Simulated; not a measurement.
# S8Lu4Cd2, PBE: a self-consistent calculation at fixed positions

Program: an electronic-structure code (development build), plane waves with its own PAW datasets. The cell is strained, with displaced atoms. It was generated, and needn't be a real material.

## Input

Lengths are in Å, energies in eV and positions fractional. Keys for the starting density, mixing and convergence are left out.

```yaml
crystal:
  lattice:
    - [-0.094668, 5.387917, 5.311859]
    - [5.584763, -0.038138, 5.255328]
    - [5.59482, 5.341444, -0.048195]
  atoms:
    - { symbol: S, position: [0.364068, 0.385666, 0.367635] }
    - { symbol: S, position: [0.372543, 0.867539, 0.890617] }
    - { symbol: S, position: [0.367888, 0.388282, 0.85763] }
    - { symbol: S, position: [0.873843, 0.388976, 0.877563] }
    - { symbol: S, position: [0.873689, 0.375026, 0.375091] }
    - { symbol: S, position: [0.873753, 0.885037, 0.866293] }
    - { symbol: S, position: [0.374935, 0.866803, 0.365989] }
    - { symbol: S, position: [0.872315, 0.877897, 0.383982] }
    - { symbol: Lu, position: [0.63259, 0.61066, 0.631747] }
    - { symbol: Lu, position: [0.12691, 0.615597, 0.643518] }
    - { symbol: Lu, position: [0.642099, 0.621216, 0.115066] }
    - { symbol: Lu, position: [0.617027, 0.148674, 0.622086] }
    - { symbol: Cd, position: [0.994631, 0.994594, 0.008302] }
    - { symbol: Cd, position: [0.245263, 0.245861, 0.248332] }
kpoints:
  mp_grid: { grid: [3, 3, 3], shift: [0.5, 0.5, 0.0] }
magnetization:
  spin_polarized: false
scf:
  occupations: { method: fermi_dirac }
  lower_state_search: "off"
hamiltonian:
  pseudopotentials: { kind: paw }
  xc: pbe
basis:
  ecutwfc: 420
```

## Result

- Free energy: -82676.3017 eV per cell, -5905.4501 eV per atom (its zero depends on the PAW datasets)
- Energy extrapolated to zero smearing: -82676.3015 eV per cell
- Valence electrons: 188
- k-points at the start of the run: 14
- Spin: not polarised

Electrons near each atom are the smooth valence density's integral over a sphere (radii in Å: S 1.32, Lu 1.40, Cd 1.40). The spheres may overlap, only waves up to 11 Å⁻¹ are summed, and the values aren't ionic charges.

| Atom | Electrons |
|---|---|
| S 1 | 5.45 |
| S 2 | 5.42 |
| S 3 | 5.57 |
| S 4 | 5.53 |
| S 5 | 5.52 |
| S 6 | 5.52 |
| S 7 | 5.45 |
| S 8 | 5.45 |
| Lu 9 | 22.84 |
| Lu 10 | 22.95 |
| Lu 11 | 22.89 |
| Lu 12 | 22.85 |
| Cd 13 | 18.99 |
| Cd 14 | 18.99 |

Long-wave Fourier components of the smooth valence density, as its integral over the cell times exp(-iG·r), in electrons:

| h k l | d, Å | Re | Im |
|---|---|---|---|
| 1 0 0 | 6.353 | -11.3 | 15.4 |
| 0 0 1 | 6.283 | -10.4 | 15.8 |
| 0 1 0 | 6.267 | -19.2 | 10.4 |
| 1 1 1 | 6.211 | -18.6 | -11.9 |
| 0 1 1 | 5.636 | 0.94 | -1.08 |
| 1 0 1 | 5.383 | 2.41 | -0.99 |
| 1 1 0 | 5.307 | 0.85 | 0.20 |
| 1 -1 0 | 3.923 | 30.9 | -6.35 |
| 1 0 -1 | 3.901 | 31.1 | 2.70 |
| 1 1 2 | 3.863 | 30.3 | -5.28 |
| 1 2 1 | 3.827 | 31.2 | 4.85 |
| 2 1 1 | 3.782 | 30.2 | 1.54 |
| 0 1 -1 | 3.777 | 30.1 | 12.0 |
| 1 -1 -1 | 3.398 | 37.5 | 41.4 |

This state isn't known to be the ground state.
